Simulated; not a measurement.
# V2P2, r2SCAN: a self-consistent calculation at fixed positions

Program: an electronic-structure code (development build), plane waves with its own PAW datasets. The cell is a known structure type with other elements put in, at an estimated volume. It was generated, and needn't be a real material.

## Input

Lengths are in Å, energies in eV and positions fractional. Keys for the starting density, mixing and convergence are left out.

```yaml
crystal:
  lattice:
    - [5.12148679, 2.5607434, 2.5607434]
    - [2.5607434, 5.12148679, 2.5607434]
    - [2.5607434, 2.5607434, 5.12148679]
  atoms:
    - { symbol: V, position: [0.0, 0.0, 0.0], spin: 2.0 }
    - { symbol: V, position: [0.5, 0.5, 0.5], spin: -2.0 }
    - { symbol: P, position: [0.25, 0.25, 0.25] }
    - { symbol: P, position: [0.75, 0.75, 0.75] }
kpoints:
  mp_grid: { grid: [6, 6, 6], shift: [0.0, 0.0, 0.0] }
magnetization:
  spin_polarized: true
scf:
  occupations: { method: fermi_dirac, width: 0.0143 }
hamiltonian:
  pseudopotentials: { kind: paw }
  xc: r2scan
basis:
  ecutwfc: 500
```

## Result

- Free energy: -7354.6500 eV per cell, -1838.6625 eV per atom (its zero depends on the PAW datasets)
- Energy extrapolated to zero smearing: -7354.6496 eV per cell
- Valence electrons: 36
- k-points at the start of the run: 112 (the crystal's symmetry wasn't imposed)
- Spin: collinear
- Total spin moment of the cell: about 0.1 μB

Electrons near each atom are the smooth valence density's integral over a sphere (radii in Å: V 1.40, P 1.39). The spheres may overlap, only waves up to 11 Å⁻¹ are summed, and the values aren't ionic charges. The spin moments are the program's own, from other spheres that don't overlap.

| Atom | Electrons | Spin moment, μB |
|---|---|---|
| V 1 | 12.00 | 1.87 |
| V 2 | 12.00 | -1.80 |
| P 3 | 4.68 | 0.00 |
| P 4 | 4.68 | 0.00 |

Long-wave Fourier components of the smooth valence density, as the integral over the cell of the density times exp(-iG·r), in electrons:

| h k l | d, Å | Re | Im |
|---|---|---|---|
| 2 2 2 | 2.957 | 13.0 | 0.00 |
| 1 0 1 | 2.957 | 12.9 | 0.00 |
| 0 1 1 | 2.957 | 12.9 | 0.00 |
| 1 1 0 | 2.957 | 12.9 | 0.00 |
| 1 1 2 | 2.561 | 16.9 | 0.00 |
| 1 2 1 | 2.561 | 16.9 | 0.00 |
| 2 1 1 | 2.561 | 17.0 | 0.00 |
| 1 2 2 | 2.350 | 0.04 | 0.00 |
| 2 1 2 | 2.350 | -0.02 | 0.00 |
| 2 2 3 | 1.971 | -0.03 | 0.00 |
| 2 3 2 | 1.971 | 0.07 | 0.00 |
| 2 3 3 | 1.811 | 10.2 | 0.00 |
| 3 2 3 | 1.811 | 10.3 | 0.00 |
| 3 3 2 | 1.811 | 10.3 | 0.00 |

This state isn't known to be the ground state.
